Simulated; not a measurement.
# YBi2B4Br, r2SCAN: a self-consistent calculation at fixed positions

Program: an electronic-structure code (development build), plane waves with its own PAW datasets. The cell is a known structure type with other elements put in, at an estimated volume. It was generated, and needn't be a real material.

## Input

Lengths are in Å, energies in eV and positions fractional. Keys for the starting density, mixing and convergence are left out.

```yaml
crystal:
  lattice:
    - [3.842065, 0.0, 0.0]
    - [0.0, 3.842065, 0.0]
    - [0.0, 0.0, 9.123004]
  atoms:
    - { symbol: "Y", position: [0.0, 0.0, 0.0] }
    - { symbol: Bi, position: [0.5, 0.5, 0.7293] }
    - { symbol: Bi, position: [0.5, 0.5, 0.2707] }
    - { symbol: B, position: [0.5, 0.0, 0.854] }
    - { symbol: B, position: [0.0, 0.5, 0.854] }
    - { symbol: B, position: [0.5, 0.0, 0.146] }
    - { symbol: B, position: [0.0, 0.5, 0.146] }
    - { symbol: Br, position: [0.0, 0.0, 0.5] }
kpoints:
  mp_grid: { grid: [5, 5, 2], shift: [0.5, 0.5, 0.5] }
magnetization:
  spin_polarized: false
scf:
  occupations: { method: fermi_dirac, width: 0.0252 }
  lower_state_search: "off"
hamiltonian:
  pseudopotentials: { kind: paw }
  xc: r2scan
basis:
  ecutwfc: 500
```

## Result

- Free energy: -32089.0082 eV per cell, -4011.1260 eV per atom (its zero depends on the PAW datasets)
- Energy extrapolated to zero smearing: -32089.0003 eV per cell
- Valence electrons: 60
- k-points at the start of the run: 6
- Spin: not polarised

Electrons near each atom are the smooth valence density's integral over a sphere (radii in Å: Y 1.40, Bi 1.40, B 1.15, Br 1.40). The spheres may overlap, only waves up to 11 Å⁻¹ are summed, and the values aren't ionic charges.

| Atom | Electrons |
|---|---|
| Y 1 | 9.69 |
| Bi 2 | 13.14 |
| Bi 3 | 13.14 |
| B 4 | 2.81 |
| B 5 | 2.81 |
| B 6 | 2.81 |
| B 7 | 2.81 |
| Br 8 | 6.12 |

Long-wave Fourier components of the smooth valence density, as its integral over the cell times exp(-iG·r), in electrons:

| h k l | d, Å | Re | Im |
|---|---|---|---|
| 0 0 1 | 9.123 | 6.70 | 0.00 |
| 0 0 2 | 4.561 | -10.7 | 0.00 |
| 0 1 0 | 3.842 | -8.54 | 0.00 |
| 1 0 0 | 3.842 | -8.54 | 0.00 |
| 0 1 1 | 3.541 | 5.02 | 0.00 |
| 0 1 -1 | 3.541 | 5.02 | 0.00 |
| 1 0 1 | 3.541 | 5.02 | 0.00 |
| 1 0 -1 | 3.541 | 5.02 | 0.00 |
| 0 0 3 | 3.041 | 3.44 | 0.00 |
| 0 1 2 | 2.939 | 22.9 | 0.00 |
| 0 1 -2 | 2.939 | 22.9 | 0.00 |
| 1 0 2 | 2.939 | 22.9 | 0.00 |
| 1 0 -2 | 2.939 | 22.9 | 0.00 |
| 1 1 0 | 2.717 | 16.5 | 0.00 |

This state isn't known to be the ground state.
